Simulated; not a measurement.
# Pd2CrLi, PBE: a self-consistent calculation at fixed positions

Program: an electronic-structure code (development build), plane waves with its own PAW datasets. The cell is a known structure type with other elements put in, at an estimated volume. It was generated, and needn't be a real material.

## Input

Lengths are in Å, energies in eV and positions fractional. Keys for the starting density, mixing and convergence are left out.

```yaml
crystal:
  lattice:
    - [3.06217832, 0.0, 0.0]
    - [-1.53108966, 2.65192406, 0.0]
    - [-1.53108966, 0.88397469, 5.07190078]
  atoms:
    - { symbol: Pd, position: [0.2417, 0.7583, 0.7251], spin: 1.0 }
    - { symbol: Pd, position: [0.7583, 0.2417, 0.2749], spin: -1.0 }
    - { symbol: Cr, position: [0.5, 0.5, 0.5], spin: -3.0 }
    - { symbol: Li, position: [0.0, 0.0, 0.0] }
kpoints:
  mp_grid: { grid: [7, 7, 4], shift: [0.0, 0.0, 0.0] }
magnetization:
  spin_polarized: true
scf:
  occupations: { method: tetrahedron }
hamiltonian:
  pseudopotentials: { kind: paw }
  xc: pbe
basis:
  ecutwfc: 420
```

## Result

- Free energy: -17520.4147 eV per cell, -4380.1037 eV per atom (its zero depends on the PAW datasets)
- Valence electrons: 53
- k-points at the start of the run: 60
- Spin: collinear, with every site's spin moment under 0.01 μB

Electrons near each atom are the smooth valence density's integral over a sphere (radii in Å: Pd 1.40, Cr 1.40, Li 1.40). The spheres may overlap, only waves up to 11 Å⁻¹ are summed, and the values aren't ionic charges.

| Atom | Electrons |
|---|---|
| Pd 1 | 18.37 |
| Pd 2 | 18.37 |
| Cr 3 | 16.22 |
| Li 4 | 4.38 |

Long-wave Fourier components of the smooth valence density, as its integral over the cell times exp(-iG·r), in electrons:

| h k l | d, Å | Re | Im |
|---|---|---|---|
| 0 0 1 | 5.072 | -14.3 | 0.00 |
| 0 1 0 | 2.612 | -5.75 | 0.00 |
| 1 0 0 | 2.612 | -5.75 | 0.00 |
| 1 -1 -1 | 2.612 | -5.75 | 0.00 |
| 0 0 2 | 2.536 | -8.88 | 0.00 |
| 1 -1 0 | 2.504 | -9.62 | 0.00 |
| 0 1 1 | 2.504 | -9.62 | 0.00 |
| 1 0 -1 | 2.504 | -9.62 | 0.00 |
| 0 1 -1 | 2.175 | 25.0 | 0.00 |
| 1 0 1 | 2.175 | 25.0 | 0.00 |
| 1 -1 -2 | 2.175 | 25.0 | 0.00 |
| 1 -1 1 | 1.999 | -1.28 | 0.00 |
| 0 1 2 | 1.999 | -1.28 | 0.00 |
| 1 0 -2 | 1.999 | -1.28 | 0.00 |

This state isn't known to be the ground state.
